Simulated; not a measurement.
# N4W4, a composed functional: a self-consistent calculation at fixed positions

Program: an electronic-structure code (development build), plane waves with its own PAW datasets. The cell matches entry 1538664 of the Crystallography Open Database, at 1.045 times its volume per atom.

## Input

Lengths are in Å, energies in eV and positions fractional. Keys for the starting density, mixing and convergence are left out.

```yaml
crystal:
  lattice:
    - [4.191328, 0.0, 0.0]
    - [0.0, 4.191328, 0.0]
    - [0.0, 0.0, 4.191328]
  atoms:
    - { symbol: "N", position: [0.5, 0.0, 0.0] }
    - { symbol: "N", position: [0.0, 0.0, 0.5] }
    - { symbol: "N", position: [0.0, 0.5, 0.0] }
    - { symbol: "N", position: [0.5, 0.5, 0.5] }
    - { symbol: W, position: [0.0, 0.0, 0.0] }
    - { symbol: W, position: [0.0, 0.5, 0.5] }
    - { symbol: W, position: [0.5, 0.5, 0.0] }
    - { symbol: W, position: [0.5, 0.0, 0.5] }
kpoints:
  mp_grid: { grid: [4, 4, 4], shift: [0.5, 0.5, 0.5] }
magnetization:
  spin_polarized: false
scf:
  occupations: { method: fermi_dirac }
  lower_state_search: "off"
hamiltonian:
  pseudopotentials: { kind: paw }
  xc: { exchange: { pbe: 0.86, b88: 0.14 }, correlation: lyp }
basis:
  ecutwfc: 420
```

## Result

- Free energy: -43041.4247 eV per cell, -5380.1781 eV per atom (its zero depends on the PAW datasets)
- Energy extrapolated to zero smearing: -43041.3283 eV per cell
- Valence electrons: 76
- k-points at the start of the run: 4
- Spin: not polarised

Electrons near each atom are the smooth valence density's integral over a sphere (radii in Å: N 1.02, W 1.40). The spheres may overlap, only waves up to 11 Å⁻¹ are summed, and the values aren't ionic charges.

| Atom | Electrons |
|---|---|
| N 1 | 5.39 |
| N 2 | 5.39 |
| N 3 | 5.39 |
| N 4 | 5.39 |
| W 5 | 13.31 |
| W 6 | 13.31 |
| W 7 | 13.31 |
| W 8 | 13.31 |

Long-wave Fourier components of the smooth valence density, as its integral over the cell times exp(-iG·r), in electrons:

| h k l | d, Å | Re | Im |
|---|---|---|---|
| 1 1 1 | 2.420 | 11.1 | 0.00 |
| 1 1 -1 | 2.420 | 11.1 | 0.00 |
| 1 -1 1 | 2.420 | 11.1 | 0.00 |
| 1 -1 -1 | 2.420 | 11.1 | 0.00 |
| 0 0 2 | 2.096 | 26.5 | 0.00 |
| 0 2 0 | 2.096 | 26.5 | 0.00 |
| 2 0 0 | 2.096 | 26.5 | 0.00 |
| 0 2 2 | 1.482 | 11.2 | 0.00 |
| 0 2 -2 | 1.482 | 11.2 | 0.00 |
| 2 0 2 | 1.482 | 11.2 | 0.00 |
| 2 0 -2 | 1.482 | 11.2 | 0.00 |
| 2 2 0 | 1.482 | 11.2 | 0.00 |
| 2 -2 0 | 1.482 | 11.2 | 0.00 |

This state isn't known to be the ground state.
